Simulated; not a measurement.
# BaHSi2GaCaO4Li2, a composed functional: a self-consistent calculation at fixed positions

Program: an electronic-structure code (development build), plane waves with its own PAW datasets. The cell is a stack of two films. It was generated, and needn't be a real material.

## Input

Lengths are in Å, energies in eV and positions fractional. Keys for the starting density, mixing and convergence are left out.

```yaml
crystal:
  lattice:
    - [5.123585, 0.006927, 0.019381]
    - [-0.22737, 4.546864, 0.001106]
    - [0.03158, 0.003595, 8.263305]
  atoms:
    - { symbol: Ba, position: [0.616113, 0.668773, 0.365961] }
    - { symbol: H, position: [0.49905, 0.677818, 0.072218] }
    - { symbol: Si, position: [0.06963, 0.175053, 0.22777] }
    - { symbol: Ga, position: [0.166529, 0.670138, 0.076298] }
    - { symbol: Si, position: [0.773423, 0.396095, 0.693794] }
    - { symbol: Ca, position: [0.286476, 0.90462, 0.695689] }
    - { symbol: O, position: [0.91337, 0.549635, 0.857845] }
    - { symbol: O, position: [0.443144, 0.460596, 0.68997] }
    - { symbol: O, position: [0.914248, 0.559041, 0.527121] }
    - { symbol: O, position: [0.814509, 0.062634, 0.685196] }
    - { symbol: Li, position: [0.272478, 0.419265, 0.909265] }
    - { symbol: Li, position: [0.774709, 0.898619, 0.907629] }
kpoints:
  mp_grid: { grid: [4, 4, 2], shift: [0.0, 0.5, 0.0] }
magnetization:
  spin_polarized: false
scf:
  occupations: { method: fermi_dirac }
  lower_state_search: "off"
hamiltonian:
  pseudopotentials: { kind: paw }
  xc: { exchange: { slater: 0.75, pbe: 0.25 }, correlation: lda }
basis:
  ecutwfc: 420
```

## Result

- Free energy: -15269.3126 eV per cell, -1272.4427 eV per atom (its zero depends on the PAW datasets)
- Energy extrapolated to zero smearing: -15269.2857 eV per cell
- Valence electrons: 72
- k-points at the start of the run: 16
- Spin: not polarised

Electrons near each atom are the smooth valence density's integral over a sphere (radii in Å: Ba 1.40, H 0.66, Si 1.40, Ga 1.40, Ca 1.40, O 0.95, Li 1.40). The spheres may overlap, only waves up to 11 Å⁻¹ are summed, and the values aren't ionic charges.

| Atom | Electrons |
|---|---|
| Ba 1 | 7.58 |
| H 2 | 0.65 |
| Si 3 | 2.99 |
| Ga 4 | 12.19 |
| Si 5 | 6.88 |
| Ca 6 | 8.46 |
| O 7 | 5.79 |
| O 8 | 5.75 |
| O 9 | 5.80 |
| O 10 | 5.84 |
| Li 11 | 3.66 |
| Li 12 | 3.38 |

Long-wave Fourier components of the smooth valence density, as its integral over the cell times exp(-iG·r), in electrons:

| h k l | d, Å | Re | Im |
|---|---|---|---|
| 0 0 1 | 8.263 | 0.45 | 14.9 |
| 1 0 0 | 5.117 | 7.47 | -2.65 |
| 0 1 0 | 4.547 | -13.7 | 16.7 |
| 1 0 1 | 4.366 | 3.81 | -11.9 |
| 1 0 -1 | 4.336 | 9.89 | -11.1 |
| 0 0 2 | 4.132 | -4.75 | -10.2 |
| 0 1 1 | 3.985 | 1.92 | 7.48 |
| 0 1 -1 | 3.982 | -7.52 | 2.74 |
| 1 -1 0 | 3.484 | -8.24 | -1.36 |
| 1 1 0 | 3.320 | 3.72 | 3.18 |
| 1 0 2 | 3.227 | -4.47 | -2.35 |
| 1 -1 1 | 3.216 | -3.96 | 1.58 |
| 1 -1 -1 | 3.205 | -10.7 | 4.49 |
| 1 0 -2 | 3.203 | 19.2 | 0.47 |

This state isn't known to be the ground state.
